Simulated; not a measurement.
# Cd2Cu2Cl8, r2SCAN: a self-consistent calculation at fixed positions

Program: an electronic-structure code (development build), plane waves with its own PAW datasets. The cell is a slab in vacuum. It was generated, and needn't be a real material.

## Input

Lengths are in Å, energies in eV and positions fractional. Keys for the starting density, mixing and convergence are left out.

```yaml
crystal:
  lattice:
    - [7.875409, 0.0, 0.0]
    - [2.779725, 5.999815, 0.0]
    - [0.0, 0.0, 14.573261]
  atoms:
    - { symbol: Cd, position: [0.801668, 0.093825, 0.296658] }
    - { symbol: Cd, position: [0.554579, 0.725959, 0.074151] }
    - { symbol: Cu, position: [0.202416, 0.393285, 0.180085] }
    - { symbol: Cu, position: [0.388235, 0.843201, 0.376872] }
    - { symbol: Cl, position: [0.066579, 0.654032, 0.319617] }
    - { symbol: Cl, position: [0.116819, 0.135375, 0.374706] }
    - { symbol: Cl, position: [0.902334, 0.380696, 0.168608] }
    - { symbol: Cl, position: [0.861004, 0.885763, 0.118023] }
    - { symbol: Cl, position: [0.280707, 0.669742, 0.019061] }
    - { symbol: Cl, position: [0.357575, 0.126007, 0.053737] }
    - { symbol: Cl, position: [0.493058, 0.963876, 0.280244] }
    - { symbol: Cl, position: [0.478904, 0.439219, 0.21716] }
kpoints:
  mp_grid: { grid: [3, 3, 1], shift: [0.0, 0.0, 0.0] }
magnetization:
  spin_polarized: false
scf:
  occupations: { method: gaussian, width: 0.0632 }
  lower_state_search: "off"
hamiltonian:
  pseudopotentials: { kind: paw }
  xc: r2scan
basis:
  ecutwfc: 500
```

## Result

- Free energy: -38472.4443 eV per cell, -3206.0370 eV per atom (its zero depends on the PAW datasets)
- Energy extrapolated to zero smearing: -38472.4255 eV per cell
- Valence electrons: 134
- k-points at the start of the run: 5
- Spin: not polarised

Electrons near each atom are the smooth valence density's integral over a sphere (radii in Å: Cd 1.40, Cu 1.40, Cl 1.28). The spheres may overlap, only waves up to 11 Å⁻¹ are summed, and the values aren't ionic charges.

| Atom | Electrons |
|---|---|
| Cd 1 | 18.31 |
| Cd 2 | 18.46 |
| Cu 3 | 18.03 |
| Cu 4 | 18.65 |
| Cl 5 | 6.12 |
| Cl 6 | 6.20 |
| Cl 7 | 6.13 |
| Cl 8 | 6.08 |
| Cl 9 | 6.13 |
| Cl 10 | 6.17 |
| Cl 11 | 6.39 |
| Cl 12 | 6.16 |

Long-wave Fourier components of the smooth valence density, as its integral over the cell times exp(-iG·r), in electrons:

| h k l | d, Å | Re | Im |
|---|---|---|---|
| 0 0 1 | 14.573 | 20.6 | -95.4 |
| 0 0 2 | 7.287 | -22.7 | -6.60 |
| 1 0 0 | 7.146 | -17.5 | -15.8 |
| 1 0 1 | 6.416 | -16.5 | 4.78 |
| 1 0 -1 | 6.416 | -3.55 | -4.76 |
| 1 1 0 | 6.003 | -5.06 | -11.3 |
| 0 1 0 | 6.000 | 10.4 | 11.7 |
| 1 1 1 | 5.550 | -11.5 | 7.28 |
| 1 1 -1 | 5.550 | -12.8 | -0.32 |
| 0 1 1 | 5.548 | -22.4 | -1.77 |
| 0 1 -1 | 5.548 | -17.9 | 13.0 |
| 1 0 2 | 5.102 | -13.6 | -5.42 |
| 1 0 -2 | 5.102 | -18.9 | -9.89 |
| 0 0 3 | 4.858 | 19.2 | -17.9 |

This state isn't known to be the ground state.
